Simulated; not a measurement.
# Ce2, PBE: a self-consistent calculation at fixed positions

Program: an electronic-structure code (development build), plane waves with its own PAW datasets. The cell is strained, with displaced atoms. It was generated, and needn't be a real material.

## Input

Lengths are in Å, energies in eV and positions fractional. Keys for the starting density, mixing and convergence are left out.

```yaml
crystal:
  lattice:
    - [1.62689823, 3.12687162, 0.02724642]
    - [1.58436135, -3.10496233, -0.0756858]
    - [0.08213089, -0.0898922, -5.39630507]
  atoms:
    - { symbol: Ce, position: [0.05569571, 0.86923984, 0.75023208] }
    - { symbol: Ce, position: [0.89692887, 0.06986511, 0.24474252] }
kpoints:
  mp_grid: { grid: [6, 6, 4], shift: [0.0, 0.5, 0.0] }
magnetization:
  spin_polarized: false
scf:
  occupations: { method: fermi_dirac, width: 0.0301 }
  lower_state_search: "off"
hamiltonian:
  pseudopotentials: { kind: paw }
  xc: pbe
basis:
  ecutwfc: 420
```

## Result

- Free energy: -13151.0560 eV per cell, -6575.5280 eV per atom (its zero depends on the PAW datasets)
- Energy extrapolated to zero smearing: -13151.0461 eV per cell
- Valence electrons: 24
- k-points at the start of the run: 72
- Spin: not polarised

Electrons near each atom are the smooth valence density's integral over a sphere (radii in Å: Ce 1.40). The spheres may overlap, only waves up to 11 Å⁻¹ are summed, and the values aren't ionic charges.

| Atom | Electrons |
|---|---|
| Ce 1 | 9.63 |
| Ce 2 | 9.63 |

Long-wave Fourier components of the smooth valence density, as its integral over the cell times exp(-iG·r), in electrons:

| h k l | d, Å | Re | Im |
|---|---|---|---|
| 0 0 1 | 5.392 | 0.30 | 0.00 |
| 1 -1 0 | 3.114 | 4.17 | -0.18 |
| 1 0 0 | 2.870 | 7.33 | 1.10 |
| 0 1 0 | 2.837 | 6.55 | 1.27 |
| 1 -1 -1 | 2.737 | -6.76 | 0.39 |
| 0 0 2 | 2.696 | -7.27 | -0.23 |
| 1 -1 1 | 2.659 | 6.45 | -0.17 |
| 0 1 1 | 2.555 | -3.67 | -0.77 |
| 1 0 1 | 2.546 | 3.13 | 0.52 |
| 1 0 -1 | 2.521 | -2.90 | -0.39 |
| 0 1 -1 | 2.468 | 3.55 | 0.63 |
| 1 -1 -2 | 2.073 | -1.53 | 0.11 |
| 1 -1 2 | 2.005 | -1.14 | 0.01 |
| 0 1 2 | 1.997 | -2.38 | -0.54 |

This state isn't known to be the ground state.
